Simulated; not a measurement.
# Ge, a composed functional: a self-consistent calculation at fixed positions

Program: an electronic-structure code (development build), plane waves with its own PAW datasets. The cell is a known structure type with other elements put in, at an estimated volume. It was generated, and needn't be a real material.

## Input

Lengths are in Å, energies in eV and positions fractional. Keys for the starting density, mixing and convergence are left out.

```yaml
crystal:
  lattice:
    - [0.0, 2.030183, 2.030183]
    - [2.030183, 0.0, 2.030183]
    - [2.030183, 2.030183, 0.0]
  atoms:
    - { symbol: Ge, position: [0.0, 0.0, 0.0] }
kpoints:
  mp_grid: { grid: [8, 8, 8], shift: [0.0, 0.0, 0.0] }
magnetization:
  spin_polarized: false
scf:
  occupations: { method: fermi_dirac }
  lower_state_search: "off"
hamiltonian:
  pseudopotentials: { kind: paw }
  xc: { exchange: r2scan, correlation: pbe }
basis:
  ecutwfc: 500
```

## Result

- Free energy: -4301.5832 eV per cell, -4301.5832 eV per atom (its zero depends on the PAW datasets)
- Energy extrapolated to zero smearing: -4301.5744 eV per cell
- Valence electrons: 14
- k-points at the start of the run: 29
- Spin: not polarised

Electrons near each atom are the smooth valence density's integral over a sphere (radii in Å: Ge 1.40). The spheres may overlap, only waves up to 11 Å⁻¹ are summed, and the values aren't ionic charges.

| Atom | Electrons |
|---|---|
| Ge 1 | 12.69 |

Long-wave Fourier components of the smooth valence density, as its integral over the cell times exp(-iG·r), in electrons:

| h k l | d, Å | Re | Im |
|---|---|---|---|
| 0 0 1 | 2.344 | 8.22 | 0.00 |
| 0 1 0 | 2.344 | 8.22 | 0.00 |
| 1 0 0 | 2.344 | 8.22 | 0.00 |
| 1 1 1 | 2.344 | 8.22 | 0.00 |
| 0 1 1 | 2.030 | 7.35 | 0.00 |
| 1 0 1 | 2.030 | 7.35 | 0.00 |
| 1 1 0 | 2.030 | 7.35 | 0.00 |
| 0 1 -1 | 1.436 | 5.39 | 0.00 |
| 1 0 -1 | 1.436 | 5.39 | 0.00 |
| 1 1 2 | 1.436 | 5.39 | 0.00 |
| 1 2 1 | 1.436 | 5.39 | 0.00 |
| 1 -1 0 | 1.436 | 5.39 | 0.00 |
| 2 1 1 | 1.436 | 5.39 | 0.00 |
| 0 1 2 | 1.224 | 4.44 | 0.00 |

This state isn't known to be the ground state.
